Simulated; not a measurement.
# Mg2Ti2O6, PBE0: a self-consistent calculation at fixed positions

Program: an electronic-structure code (development build), plane waves with its own PAW datasets. The cell is strained, with displaced atoms. It was generated, and needn't be a real material.

## Input

Lengths are in Å, energies in eV and positions fractional. Keys for the starting density, mixing and convergence are left out.

```yaml
crystal:
  lattice:
    - [2.541322, 4.337805, -0.047442]
    - [-2.53241, 4.33266, -0.040211]
    - [-2.542008, 1.396121, 4.553657]
  atoms:
    - { symbol: Mg, position: [0.34257, 0.283149, 0.062209] }
    - { symbol: Mg, position: [0.662632, 0.708364, 0.937303] }
    - { symbol: Ti, position: [0.126144, 0.72857, 0.444515] }
    - { symbol: Ti, position: [0.855757, 0.290848, 0.559578] }
    - { symbol: O, position: [0.582345, 0.182984, 0.766584] }
    - { symbol: O, position: [0.207164, 0.830456, 0.759272] }
    - { symbol: O, position: [0.961897, 0.49191, 0.723933] }
    - { symbol: O, position: [0.456755, 0.774247, 0.282206] }
    - { symbol: O, position: [0.757247, 0.154218, 0.279379] }
    - { symbol: O, position: [0.053057, 0.504691, 0.259603] }
kpoints:
  mp_grid: { grid: [3, 3, 2], shift: [0, 0, 0] }
magnetization:
  spin_polarized: false
scf:
  occupations: { method: fermi_dirac }
hamiltonian:
  pseudopotentials: { kind: paw }
  xc: pbe0
basis:
  ecutwfc: 420
```

## Result

The hybrid ran on the mesh above. Its free energy and density were then corrected to a 4×5×4 mesh, by adding the change that a PBE run showed between the two meshes.

- Free energy: -12265.7629 eV per cell, -1226.5763 eV per atom (its zero depends on the PAW datasets)
- Valence electrons: 80
- k-points at the start of the run: 10
- Spin: not polarised

Electrons near each atom are the smooth valence density's integral over a sphere (radii in Å: Mg 1.40, Ti 1.40, O 0.95). The spheres may overlap, only waves up to 11 Å⁻¹ are summed, and the values aren't ionic charges.

| Atom | Electrons |
|---|---|
| Mg 1 | 9.85 |
| Mg 2 | 9.64 |
| Ti 3 | 12.07 |
| Ti 4 | 12.26 |
| O 5 | 5.81 |
| O 6 | 5.84 |
| O 7 | 5.88 |
| O 8 | 5.82 |
| O 9 | 5.86 |
| O 10 | 5.82 |

Long-wave Fourier components of the smooth valence density, as the integral over the cell of the density times exp(-iG·r), in electrons:

| h k l | d, Å | Re | Im |
|---|---|---|---|
| 0 0 1 | 4.564 | -4.25 | 0.35 |
| 1 0 0 | 4.159 | 4.97 | 1.68 |
| 0 1 1 | 4.158 | 2.17 | -0.29 |
| 1 1 0 | 4.157 | 0.14 | 1.84 |
| 1 0 -1 | 3.713 | -12.1 | -2.74 |
| 0 1 0 | 3.700 | -8.68 | 0.62 |
| 1 1 1 | 3.629 | -12.8 | 1.72 |
| 1 1 -1 | 2.713 | -20.7 | 0.30 |
| 0 1 2 | 2.686 | -20.2 | 2.72 |
| 1 0 1 | 2.681 | -20.3 | 0.35 |
| 1 -1 -1 | 2.537 | 13.3 | 0.86 |
| 2 1 0 | 2.513 | 12.8 | 1.03 |
| 1 2 1 | 2.509 | 14.6 | -0.98 |
| 1 0 -2 | 2.336 | 1.62 | 2.19 |

This state isn't known to be the ground state.
